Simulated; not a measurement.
# CuCl2Ca2O2, PBE: a self-consistent calculation at fixed positions

Program: an electronic-structure code (development build), plane waves with its own PAW datasets. The cell is strained, with displaced atoms. It was generated, and needn't be a real material.

## Input

Lengths are in Å, energies in eV and positions fractional. Keys for the starting density, mixing and convergence are left out.

```yaml
crystal:
  lattice:
    - [-0.001688, 3.769009, 0.000524]
    - [3.77087, -0.001688, 0.009802]
    - [1.865545, 1.882642, -7.348528]
  atoms:
    - { symbol: Cu, position: [0.525257, 0.556103, 0.013712] }
    - { symbol: Cl, position: [0.355831, 0.290159, 0.354658] }
    - { symbol: Cl, position: [0.66041, 0.661258, 0.612042] }
    - { symbol: Ca, position: [0.121123, 0.091801, 0.794764] }
    - { symbol: Ca, position: [0.886372, 0.923637, 0.211534] }
    - { symbol: O, position: [0.511989, 0.017047, 0.99193] }
    - { symbol: O, position: [0.985382, 0.452601, 0.01068] }
kpoints:
  mp_grid: { grid: [5, 5, 3], shift: [0.0, 0.5, 0.0] }
magnetization:
  spin_polarized: false
scf:
  occupations: { method: fermi_dirac, width: 0.0273 }
  lower_state_search: "off"
hamiltonian:
  pseudopotentials: { kind: paw }
  xc: pbe
basis:
  ecutwfc: 420
```

## Result

- Free energy: -13560.6655 eV per cell, -1937.2379 eV per atom (its zero depends on the PAW datasets)
- Energy extrapolated to zero smearing: -13560.6640 eV per cell
- Valence electrons: 65
- k-points at the start of the run: 38
- Spin: not polarised

Electrons near each atom are the smooth valence density's integral over a sphere (radii in Å: Cu 1.40, Cl 1.28, Ca 1.40, O 0.95). The spheres may overlap, only waves up to 11 Å⁻¹ are summed, and the values aren't ionic charges.

| Atom | Electrons |
|---|---|
| Cu 1 | 19.92 |
| Cl 2 | 6.33 |
| Cl 3 | 6.27 |
| Ca 4 | 8.53 |
| Ca 5 | 8.64 |
| O 6 | 5.79 |
| O 7 | 5.76 |

Long-wave Fourier components of the smooth valence density, as its integral over the cell times exp(-iG·r), in electrons:

| h k l | d, Å | Re | Im |
|---|---|---|---|
| 0 0 1 | 7.354 | 25.4 | -2.64 |
| 0 0 2 | 3.677 | 13.7 | -2.49 |
| 0 1 0 | 3.657 | -6.68 | 2.30 |
| 1 0 0 | 3.651 | -10.9 | 3.38 |
| 1 0 1 | 3.651 | -5.91 | 3.44 |
| 0 1 1 | 3.648 | -8.17 | 3.64 |
| 0 1 -1 | 2.997 | -9.97 | 1.91 |
| 1 0 -1 | 2.988 | -12.6 | 1.29 |
| 1 0 2 | 2.988 | -11.1 | 5.52 |
| 0 1 2 | 2.982 | -11.7 | 9.33 |
| 1 -1 0 | 2.667 | 20.8 | 2.47 |
| 1 1 1 | 2.664 | 18.9 | -8.26 |
| 1 -1 1 | 2.510 | 5.52 | 2.63 |
| 1 1 0 | 2.508 | 4.18 | -7.76 |

This state isn't known to be the ground state.
